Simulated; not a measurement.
# GaCs, a composed functional: a self-consistent calculation at fixed positions

Program: an electronic-structure code (development build), plane waves with its own PAW datasets. The cell is a known structure type with other elements put in, at an estimated volume. It was generated, and needn't be a real material.

## Input

Lengths are in Å, energies in eV and positions fractional. Keys for the starting density, mixing and convergence are left out.

```yaml
crystal:
  lattice:
    - [0.0, 2.922826, 2.922826]
    - [2.922826, 0.0, 2.922826]
    - [2.922826, 2.922826, 0.0]
  atoms:
    - { symbol: Ga, position: [0.0, 0.0, 0.0] }
    - { symbol: Cs, position: [0.5, 0.5, 0.5] }
kpoints:
  mp_grid: { grid: [3, 3, 3], shift: [0, 0, 0] }
magnetization:
  spin_polarized: false
scf:
  occupations: { method: gaussian, width: 0.0344 }
hamiltonian:
  pseudopotentials: { kind: paw }
  xc:
    exchange: pbe
    correlation: pbe
    exx: { coeff: 0.178, omega: 0.121 }
basis:
  ecutwfc: 420
```

## Result

The hybrid ran on the mesh above. Its free energy and density were then corrected to a 5×5×5 mesh, by adding the change that a PBE run showed between the two meshes.

- Free energy: -9453.7199 eV per cell, -4726.8599 eV per atom (its zero depends on the PAW datasets)
- Valence electrons: 22
- k-points at the start of the run: 4
- Spin: not polarised

Electrons near each atom are the smooth valence density's integral over a sphere (radii in Å: Ga 1.40, Cs 1.40). The spheres may overlap, only waves up to 11 Å⁻¹ are summed, and the values aren't ionic charges.

| Atom | Electrons |
|---|---|
| Ga 1 | 12.10 |
| Cs 2 | 6.88 |

Long-wave Fourier components of the smooth valence density, as its integral over the cell times exp(-iG·r), in electrons:

| h k l | d, Å | Re | Im |
|---|---|---|---|
| 0 0 1 | 3.375 | 6.04 | 0.00 |
| 0 1 0 | 3.375 | 6.04 | 0.00 |
| 1 0 0 | 3.375 | 6.04 | 0.00 |
| 1 1 1 | 3.375 | 6.04 | 0.00 |
| 0 1 1 | 2.923 | 11.7 | 0.00 |
| 1 0 1 | 2.923 | 11.7 | 0.00 |
| 1 1 0 | 2.923 | 11.7 | 0.00 |
| 0 1 -1 | 2.067 | 7.85 | 0.00 |
| 1 0 -1 | 2.067 | 7.85 | 0.00 |
| 1 1 2 | 2.067 | 7.85 | 0.00 |
| 1 2 1 | 2.067 | 7.85 | 0.00 |
| 1 -1 0 | 2.067 | 7.85 | 0.00 |
| 2 1 1 | 2.067 | 7.85 | 0.00 |
| 0 1 2 | 1.762 | 6.14 | 0.00 |

A later search on this cell and these settings reached a state 17 meV per atom lower, so the state above isn't the ground state.
